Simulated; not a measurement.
# Lu4Ru8, PBE: a self-consistent calculation at fixed positions

Program: an electronic-structure code (development build), plane waves with its own PAW datasets. The cell is a known structure type with other elements put in, then strained and with its atoms displaced. It was generated, and needn't be a real material.

## Input

Lengths are in Å, energies in eV and positions fractional. Keys for the starting density, mixing and convergence are left out.

```yaml
crystal:
  lattice:
    - [5.288092, -0.036791, -0.00555]
    - [-2.675908, 4.986673, -0.014227]
    - [-0.009065, -0.032065, 8.559339]
  atoms:
    - { symbol: Lu, position: [0.345741, 0.650434, 0.074814] }
    - { symbol: Lu, position: [0.628404, 0.344347, 0.543711] }
    - { symbol: Lu, position: [0.354676, 0.686997, 0.464672] }
    - { symbol: Lu, position: [0.661553, 0.348222, 0.923913] }
    - { symbol: Ru, position: [0.857496, 0.689888, 0.268429] }
    - { symbol: Ru, position: [0.153689, 0.80886, 0.763181] }
    - { symbol: Ru, position: [0.347306, 0.144715, 0.230351] }
    - { symbol: Ru, position: [0.223566, 0.361101, 0.738756] }
    - { symbol: Ru, position: [0.840114, 0.150898, 0.217606] }
    - { symbol: Ru, position: [0.687032, 0.862387, 0.732459] }
    - { symbol: Ru, position: [0.012404, 0.979075, 0.011569] }
    - { symbol: Ru, position: [0.965934, 0.008766, 0.490007] }
kpoints:
  mp_grid: { grid: [4, 4, 2], shift: [0.0, 0.0, 0.0] }
magnetization:
  spin_polarized: false
scf:
  occupations: { method: fermi_dirac }
  lower_state_search: "off"
hamiltonian:
  pseudopotentials: { kind: paw }
  xc: pbe
basis:
  ecutwfc: 420
```

## Result

- Free energy: -105960.7215 eV per cell, -8830.0601 eV per atom (its zero depends on the PAW datasets)
- Energy extrapolated to zero smearing: -105960.4854 eV per cell
- Valence electrons: 228
- k-points at the start of the run: 20
- Spin: not polarised

Electrons near each atom are the smooth valence density's integral over a sphere (radii in Å: Lu 1.40, Ru 1.40). The spheres may overlap, only waves up to 11 Å⁻¹ are summed, and the values aren't ionic charges.

| Atom | Electrons |
|---|---|
| Lu 1 | 22.88 |
| Lu 2 | 22.96 |
| Lu 3 | 22.99 |
| Lu 4 | 22.91 |
| Ru 5 | 15.19 |
| Ru 6 | 15.10 |
| Ru 7 | 15.22 |
| Ru 8 | 15.12 |
| Ru 9 | 15.24 |
| Ru 10 | 15.18 |
| Ru 11 | 15.30 |
| Ru 12 | 15.21 |

Long-wave Fourier components of the smooth valence density, as the integral over the cell of the density times exp(-iG·r), in electrons:

| h k l | d, Å | Re | Im |
|---|---|---|---|
| 0 0 1 | 8.559 | -2.09 | -0.29 |
| 0 1 0 | 4.968 | -3.06 | 6.25 |
| 1 -1 0 | 4.694 | 7.34 | -2.04 |
| 1 0 0 | 4.642 | -12.8 | -0.26 |
| 0 1 -1 | 4.310 | -3.99 | 4.86 |
| 0 1 1 | 4.283 | 4.81 | -12.4 |
| 0 0 2 | 4.280 | 12.0 | -9.43 |
| 1 -1 1 | 4.118 | 3.36 | -3.70 |
| 1 -1 -1 | 4.113 | -7.22 | -4.47 |
| 1 0 -1 | 4.090 | 8.81 | 2.16 |
| 1 0 1 | 4.072 | 4.24 | -8.18 |
| 0 1 -2 | 3.254 | -18.8 | 2.79 |
| 0 1 2 | 3.231 | -17.5 | -2.53 |
| 1 -1 2 | 3.165 | 9.60 | -2.45 |

This state isn't known to be the ground state.
